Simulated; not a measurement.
# Ir3Ti, PBE: a self-consistent calculation at fixed positions

Program: an electronic-structure code (development build), plane waves with its own PAW datasets. The cell matches entry 1523588 of the Crystallography Open Database, at 1.001 times its volume per atom.

## Input

Lengths are in Å, energies in eV and positions fractional. Keys for the starting density, mixing and convergence are left out.

```yaml
crystal:
  lattice:
    - [3.845841, 0.0, 0.0]
    - [0.0, 3.845841, 0.0]
    - [0.0, 0.0, 3.845841]
  atoms:
    - { symbol: Ir, position: [0.0, 0.5, 0.5] }
    - { symbol: Ir, position: [0.5, 0.0, 0.5] }
    - { symbol: Ir, position: [0.5, 0.5, 0.0] }
    - { symbol: Ti, position: [0.0, 0.0, 0.0] }
kpoints:
  mp_grid: { grid: [5, 5, 5], shift: [0.5, 0.5, 0.5] }
magnetization:
  spin_polarized: false
scf:
  occupations: { method: fermi_dirac }
  lower_state_search: "off"
hamiltonian:
  pseudopotentials: { kind: paw }
  xc: pbe
basis:
  ecutwfc: 420
```

## Result

- Free energy: -38308.4410 eV per cell, -9577.1102 eV per atom (its zero depends on the PAW datasets)
- Energy extrapolated to zero smearing: -38308.3787 eV per cell
- Valence electrons: 63
- k-points at the start of the run: 10
- Spin: not polarised

Electrons near each atom are the smooth valence density's integral over a sphere (radii in Å: Ir 1.40, Ti 1.40). The spheres may overlap, only waves up to 11 Å⁻¹ are summed, and the values aren't ionic charges.

| Atom | Electrons |
|---|---|
| Ir 1 | 16.21 |
| Ir 2 | 16.21 |
| Ir 3 | 16.21 |
| Ti 4 | 11.31 |

Long-wave Fourier components of the smooth valence density, as its integral over the cell times exp(-iG·r), in electrons:

| h k l | d, Å | Re | Im |
|---|---|---|---|
| 0 0 1 | 3.846 | -3.44 | 0.00 |
| 0 1 0 | 3.846 | -3.44 | 0.00 |
| 1 0 0 | 3.846 | -3.44 | 0.00 |
| 0 1 1 | 2.719 | -2.25 | 0.00 |
| 0 1 -1 | 2.719 | -2.25 | 0.00 |
| 1 0 1 | 2.719 | -2.25 | 0.00 |
| 1 0 -1 | 2.719 | -2.25 | 0.00 |
| 1 1 0 | 2.719 | -2.25 | 0.00 |
| 1 -1 0 | 2.719 | -2.25 | 0.00 |
| 1 1 1 | 2.220 | 25.7 | 0.00 |
| 1 1 -1 | 2.220 | 25.7 | 0.00 |
| 1 -1 1 | 2.220 | 25.7 | 0.00 |
| 1 -1 -1 | 2.220 | 25.7 | 0.00 |
| 0 0 2 | 1.923 | 20.3 | 0.00 |

This state isn't known to be the ground state.
